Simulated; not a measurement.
# Zn2P2Ca, B3LYP: a self-consistent calculation at fixed positions

Program: an electronic-structure code (development build), plane waves with its own PAW datasets. The cell is strained, with displaced atoms. It was generated, and needn't be a real material.

## Input

Lengths are in Å, energies in eV and positions fractional. Keys for the starting density, mixing and convergence are left out.

```yaml
crystal:
  lattice:
    - [1.954248, 3.465629, 0.02959]
    - [-2.038835, 3.514465, 0.017689]
    - [0.020146, 0.046211, 6.78303]
  atoms:
    - { symbol: Zn, position: [0.354125, 0.31923, 0.635562] }
    - { symbol: Zn, position: [0.654158, 0.688886, 0.376784] }
    - { symbol: P, position: [0.336168, 0.329759, 0.260465] }
    - { symbol: P, position: [0.661902, 0.673923, 0.750128] }
    - { symbol: Ca, position: [0.984203, 0.009393, 0.99264] }
kpoints:
  mp_grid: { grid: [3, 3, 2], shift: [0, 0, 0] }
magnetization:
  spin_polarized: false
scf:
  occupations: { method: fermi_dirac }
hamiltonian:
  pseudopotentials: { kind: paw }
  xc: b3lyp
basis:
  ecutwfc: 420
```

## Result

The hybrid ran on the mesh above. Its free energy and density were then corrected to a 5×5×3 mesh, by adding the change that a BLYP run showed between the two meshes.

- Free energy: -10000.8163 eV per cell, -2000.1633 eV per atom (its zero depends on the PAW datasets)
- Valence electrons: 44
- k-points at the start of the run: 10
- Spin: not polarised

Electrons near each atom are the smooth valence density's integral over a sphere (radii in Å: Zn 1.40, P 1.39, Ca 1.40). The spheres may overlap, only waves up to 11 Å⁻¹ are summed, and the values aren't ionic charges.

| Atom | Electrons |
|---|---|
| Zn 1 | 11.34 |
| Zn 2 | 11.33 |
| P 3 | 4.70 |
| P 4 | 4.75 |
| Ca 5 | 8.48 |

Long-wave Fourier components of the smooth valence density, as its integral over the cell times exp(-iG·r), in electrons:

| h k l | d, Å | Re | Im |
|---|---|---|---|
| 0 0 1 | 6.782 | -6.80 | 0.97 |
| 0 1 0 | 3.502 | -3.33 | -0.16 |
| 1 1 0 | 3.489 | -5.50 | 0.74 |
| 1 0 0 | 3.429 | -6.96 | 0.89 |
| 0 0 2 | 3.391 | 0.41 | 0.99 |
| 1 1 1 | 3.120 | 4.57 | 0.79 |
| 0 1 1 | 3.114 | 18.4 | -0.96 |
| 0 1 -1 | 3.110 | 2.60 | -0.61 |
| 1 1 -1 | 3.085 | 19.1 | -0.34 |
| 1 0 1 | 3.075 | 19.3 | -0.17 |
| 1 0 -1 | 3.046 | 5.84 | 0.40 |
| 1 1 2 | 2.449 | 18.7 | -1.16 |
| 0 1 2 | 2.438 | -7.61 | 1.44 |
| 0 1 -2 | 2.434 | 19.4 | 0.07 |

This state isn't known to be the ground state.
